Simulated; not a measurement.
# Bi4MnS7, PBE: a self-consistent calculation at fixed positions

Program: an electronic-structure code (development build), plane waves with its own PAW datasets. The cell is a slab in vacuum. It was generated, and needn't be a real material.

## Input

Lengths are in Å, energies in eV and positions fractional. Keys for the starting density, mixing and convergence are left out.

```yaml
crystal:
  lattice:
    - [3.958706, 0.0, 0.0]
    - [1.756465, 12.007585, 0.0]
    - [0.0, 0.0, 16.125513]
  atoms:
    - { symbol: Bi, position: [0.245454, 0.067626, 0.334099] }
    - { symbol: Bi, position: [0.313005, 0.093991, 0.097119] }
    - { symbol: Bi, position: [0.932946, 0.747255, 0.2085] }
    - { symbol: Bi, position: [0.558471, 0.413269, 0.231296] }
    - { symbol: Mn, position: [0.966844, 0.501063, 0.02445] }
    - { symbol: S, position: [0.339298, 0.844999, 0.306544] }
    - { symbol: S, position: [0.149877, 0.340395, 0.119492] }
    - { symbol: S, position: [0.167804, 0.269279, 0.341886] }
    - { symbol: S, position: [0.426715, 0.869106, 0.058847] }
    - { symbol: S, position: [0.970414, 0.595531, 0.309576] }
    - { symbol: S, position: [0.51251, 0.599465, 0.133419] }
    - { symbol: S, position: [0.720928, 0.095603, 0.206023] }
kpoints:
  mp_grid: { grid: [5, 2, 1], shift: [0.5, 0.0, 0.0] }
magnetization:
  spin_polarized: false
scf:
  occupations: { method: fermi_dirac }
  lower_state_search: "off"
hamiltonian:
  pseudopotentials: { kind: paw }
  xc: pbe
basis:
  ecutwfc: 420
```

## Result

- Free energy: -59793.9165 eV per cell, -4982.8264 eV per atom (its zero depends on the PAW datasets)
- Energy extrapolated to zero smearing: -59793.6507 eV per cell
- Valence electrons: 117
- k-points at the start of the run: 6
- Spin: not polarised

Electrons near each atom are the smooth valence density's integral over a sphere (radii in Å: Bi 1.40, Mn 1.40, S 1.32). The spheres may overlap, only waves up to 11 Å⁻¹ are summed, and the values aren't ionic charges.

| Atom | Electrons |
|---|---|
| Bi 1 | 12.73 |
| Bi 2 | 12.74 |
| Bi 3 | 12.70 |
| Bi 4 | 12.55 |
| Mn 5 | 13.80 |
| S 6 | 5.19 |
| S 7 | 5.22 |
| S 8 | 5.21 |
| S 9 | 4.99 |
| S 10 | 5.18 |
| S 11 | 5.16 |
| S 12 | 5.34 |

Long-wave Fourier components of the smooth valence density, as its integral over the cell times exp(-iG·r), in electrons:

| h k l | d, Å | Re | Im |
|---|---|---|---|
| 0 0 1 | 16.125 | 32.4 | -83.7 |
| 0 1 0 | 12.008 | -3.46 | -4.89 |
| 0 1 1 | 9.631 | -14.5 | -0.26 |
| 0 1 -1 | 9.631 | -8.98 | 3.10 |
| 0 0 2 | 8.063 | -24.2 | -20.1 |
| 0 1 2 | 6.694 | -1.60 | 4.79 |
| 0 1 -2 | 6.694 | -6.21 | -10.7 |
| 0 2 0 | 6.004 | 15.4 | -8.74 |
| 0 2 1 | 5.627 | 6.66 | -3.24 |
| 0 2 -1 | 5.627 | 18.6 | 2.19 |
| 0 0 3 | 5.375 | 12.9 | -2.12 |
| 0 1 3 | 4.906 | -7.54 | -13.2 |
| 0 1 -3 | 4.906 | 10.4 | 4.87 |
| 0 2 2 | 4.815 | 13.9 | -3.08 |

This state isn't known to be the ground state.
